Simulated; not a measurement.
# Pd4Se8, a composed functional: a self-consistent calculation at fixed positions

Program: an electronic-structure code (development build), plane waves with its own PAW datasets. The cell matches entry 4310736 of the Crystallography Open Database, at 1.031 times its volume per atom.

## Input

Lengths are in Å, energies in eV and positions fractional. Keys for the starting density, mixing and convergence are left out.

```yaml
crystal:
  lattice:
    - [5.80403464, 0.0, 0.0]
    - [0.0, 5.9274753, 0.0]
    - [0.0, 0.0, 7.77272132]
  atoms:
    - { symbol: Pd, position: [0.0, 0.0, 0.0] }
    - { symbol: Pd, position: [0.5, 0.0, 0.5] }
    - { symbol: Pd, position: [0.5, 0.5, 0.0] }
    - { symbol: Pd, position: [0.0, 0.5, 0.5] }
    - { symbol: Se, position: [0.11125, 0.11799, 0.40573] }
    - { symbol: Se, position: [0.38875, 0.88201, 0.90573] }
    - { symbol: Se, position: [0.61125, 0.38201, 0.59427] }
    - { symbol: Se, position: [0.88875, 0.61799, 0.09427] }
    - { symbol: Se, position: [0.88875, 0.88201, 0.59427] }
    - { symbol: Se, position: [0.61125, 0.11799, 0.09427] }
    - { symbol: Se, position: [0.38875, 0.61799, 0.40573] }
    - { symbol: Se, position: [0.11125, 0.38201, 0.90573] }
kpoints:
  mp_grid: { grid: [3, 3, 3], shift: [0.5, 0.0, 0.0] }
magnetization:
  spin_polarized: false
scf:
  occupations: { method: methfessel_paxton, width: 0.0909 }
  lower_state_search: "off"
hamiltonian:
  pseudopotentials: { kind: paw }
  xc: { exchange: pbe, correlation: pbe }
basis:
  ecutwfc: 420
```

## Result

- Free energy: -71647.3960 eV per cell, -5970.6163 eV per atom (its zero depends on the PAW datasets)
- Energy extrapolated to zero smearing: -71647.3964 eV per cell
- Valence electrons: 200
- k-points at the start of the run: 8
- Spin: not polarised

Electrons near each atom are the smooth valence density's integral over a sphere (radii in Å: Pd 1.40, Se 1.40). The spheres may overlap, only waves up to 11 Å⁻¹ are summed, and the values aren't ionic charges.

| Atom | Electrons |
|---|---|
| Pd 1 | 17.39 |
| Pd 2 | 17.39 |
| Pd 3 | 17.39 |
| Pd 4 | 17.39 |
| Se 5 | 15.04 |
| Se 6 | 15.04 |
| Se 7 | 15.04 |
| Se 8 | 15.04 |
| Se 9 | 15.04 |
| Se 10 | 15.04 |
| Se 11 | 15.04 |
| Se 12 | 15.04 |

Long-wave Fourier components of the smooth valence density, as its integral over the cell times exp(-iG·r), in electrons:

| h k l | d, Å | Re | Im |
|---|---|---|---|
| 0 0 2 | 3.886 | 92.2 | 0.00 |
| 1 1 1 | 3.659 | 7.94 | 0.00 |
| 1 1 -1 | 3.659 | 7.94 | 0.00 |
| 1 -1 1 | 3.659 | 7.94 | 0.00 |
| 1 -1 -1 | 3.659 | 7.94 | 0.00 |
| 1 0 2 | 3.229 | 53.6 | 0.00 |
| 1 0 -2 | 3.229 | -53.6 | 0.00 |
| 0 2 0 | 2.964 | 53.9 | 0.00 |
| 2 0 0 | 2.902 | 60.1 | 0.00 |
| 1 1 2 | 2.836 | 39.9 | 0.00 |
| 1 1 -2 | 2.836 | -39.9 | 0.00 |
| 1 -1 2 | 2.836 | -39.9 | 0.00 |
| 1 -1 -2 | 2.836 | 39.9 | 0.00 |
| 0 2 1 | 2.769 | -45.7 | 0.00 |

This state isn't known to be the ground state.
